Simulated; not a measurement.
# Pb2V6, PBE0: a self-consistent calculation at fixed positions

Program: an electronic-structure code (development build), plane waves with its own PAW datasets. The cell matches entry 1523836 of the Crystallography Open Database, at 0.971 times its volume per atom.

## Input

Lengths are in Å, energies in eV and positions fractional. Keys for the starting density, mixing and convergence are left out.

```yaml
crystal:
  lattice:
    - [4.888042, 0.0, 0.0]
    - [0.0, 4.888042, 0.0]
    - [0.0, 0.0, 4.888042]
  atoms:
    - { symbol: Pb, position: [0.0, 0.0, 0.0] }
    - { symbol: Pb, position: [0.5, 0.5, 0.5] }
    - { symbol: V, position: [0.25, 0.0, 0.5] }
    - { symbol: V, position: [0.5, 0.75, 0.0] }
    - { symbol: V, position: [0.75, 0.0, 0.5] }
    - { symbol: V, position: [0.5, 0.25, 0.0] }
    - { symbol: V, position: [0.0, 0.5, 0.75] }
    - { symbol: V, position: [0.0, 0.5, 0.25] }
kpoints:
  mp_grid: { grid: [2, 2, 2], shift: [0, 0, 0] }
magnetization:
  spin_polarized: false
scf:
  occupations: { method: fermi_dirac }
hamiltonian:
  pseudopotentials: { kind: paw }
  xc: pbe0
basis:
  ecutwfc: 420
```

## Result

The hybrid ran on the mesh above. Its free energy and density were then corrected to a 4×4×4 mesh, by adding the change that a PBE run showed between the two meshes.

- Free energy: -41279.1842 eV per cell, -5159.8980 eV per atom (its zero depends on the PAW datasets)
- Valence electrons: 106
- k-points at the start of the run: 4
- Spin: not polarised

Electrons near each atom are the smooth valence density's integral over a sphere (radii in Å: Pb 1.40, V 1.40). The spheres may overlap, only waves up to 11 Å⁻¹ are summed, and the values aren't ionic charges.

| Atom | Electrons |
|---|---|
| Pb 1 | 12.66 |
| Pb 2 | 12.66 |
| V 3 | 12.46 |
| V 4 | 12.46 |
| V 5 | 12.46 |
| V 6 | 12.46 |
| V 7 | 12.46 |
| V 8 | 12.46 |

Long-wave Fourier components of the smooth valence density, as its integral over the cell times exp(-iG·r), in electrons:

| h k l | d, Å | Re | Im |
|---|---|---|---|
| 0 1 1 | 3.456 | -1.26 | 0.00 |
| 0 1 -1 | 3.456 | -1.26 | 0.00 |
| 1 0 1 | 3.456 | -1.26 | 0.00 |
| 1 0 -1 | 3.456 | -1.26 | 0.00 |
| 1 1 0 | 3.456 | -1.26 | 0.00 |
| 1 -1 0 | 3.456 | -1.26 | 0.00 |
| 0 0 2 | 2.444 | 26.0 | 0.00 |
| 0 2 0 | 2.444 | 26.0 | 0.00 |
| 2 0 0 | 2.444 | 26.0 | 0.00 |
| 0 1 2 | 2.186 | 24.7 | 0.00 |
| 0 1 -2 | 2.186 | 24.7 | 0.00 |
| 0 2 1 | 2.186 | -24.7 | 0.00 |
| 0 2 -1 | 2.186 | -24.7 | 0.00 |
| 1 0 2 | 2.186 | -24.7 | 0.00 |

This state isn't known to be the ground state.
